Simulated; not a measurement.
# F8V2, r2SCAN: a self-consistent calculation at fixed positions

Program: an electronic-structure code (development build), plane waves with its own PAW datasets. The cell matches entry 1539645 of the Crystallography Open Database, at 1.039 times its volume per atom.

## Input

Lengths are in Å, energies in eV and positions fractional. Keys for the starting density, mixing and convergence are left out.

```yaml
crystal:
  lattice:
    - [5.4493214, 0.0, 0.0]
    - [0.0, 5.23564238, 0.0]
    - [2.72512654, 0.0, 4.67097278]
  atoms:
    - { symbol: F, position: [0.6614, 0.4142, 0.6905] }
    - { symbol: F, position: [0.8386, 0.9142, 0.8095] }
    - { symbol: F, position: [0.3386, 0.5858, 0.3095] }
    - { symbol: F, position: [0.1614, 0.0858, 0.1905] }
    - { symbol: V, position: [0.0, 0.0, 0.0] }
    - { symbol: V, position: [0.5, 0.5, 0.5] }
    - { symbol: F, position: [0.1693, 0.2976, 0.7562] }
    - { symbol: F, position: [0.3307, 0.7976, 0.7438] }
    - { symbol: F, position: [0.8307, 0.7024, 0.2438] }
    - { symbol: F, position: [0.6693, 0.2024, 0.2562] }
kpoints:
  mp_grid: { grid: [4, 4, 4], shift: [0.0, 0.5, 0.0] }
magnetization:
  spin_polarized: false
scf:
  occupations: { method: fermi_dirac, width: 0.086 }
  lower_state_search: "off"
hamiltonian:
  pseudopotentials: { kind: paw }
  xc: r2scan
basis:
  ecutwfc: 500
```

## Result

- Free energy: -12318.9078 eV per cell, -1231.8908 eV per atom (its zero depends on the PAW datasets)
- Energy extrapolated to zero smearing: -12318.8453 eV per cell
- Valence electrons: 82
- k-points at the start of the run: 20
- Spin: not polarised

Electrons near each atom are the smooth valence density's integral over a sphere (radii in Å: F 0.96, V 1.40). The spheres may overlap, only waves up to 11 Å⁻¹ are summed, and the values aren't ionic charges.

| Atom | Electrons |
|---|---|
| F 1 | 6.73 |
| F 2 | 6.73 |
| F 3 | 6.73 |
| F 4 | 6.73 |
| V 5 | 13.85 |
| V 6 | 13.85 |
| F 7 | 6.76 |
| F 8 | 6.76 |
| F 9 | 6.76 |
| F 10 | 6.76 |

Long-wave Fourier components of the smooth valence density, as its integral over the cell times exp(-iG·r), in electrons:

| h k l | d, Å | Re | Im |
|---|---|---|---|
| 1 0 1 | 4.707 | 27.8 | 0.00 |
| 1 1 1 | 3.501 | 0.46 | 0.00 |
| 1 -1 1 | 3.501 | -0.46 | 0.00 |
| 1 1 0 | 3.500 | 24.9 | 0.00 |
| 1 -1 0 | 3.500 | 24.9 | 0.00 |
| 0 1 1 | 3.486 | 24.7 | 0.00 |
| 0 1 -1 | 3.486 | 24.7 | 0.00 |
| 1 0 -1 | 2.704 | 17.5 | 0.00 |
| 0 2 0 | 2.618 | 7.44 | 0.00 |
| 2 1 1 | 2.417 | -7.15 | 0.00 |
| 2 -1 1 | 2.417 | -7.15 | 0.00 |
| 1 1 2 | 2.402 | 0.26 | 0.00 |
| 1 -1 2 | 2.402 | 0.26 | 0.00 |
| 1 1 -1 | 2.402 | -7.64 | 0.00 |

This state isn't known to be the ground state.
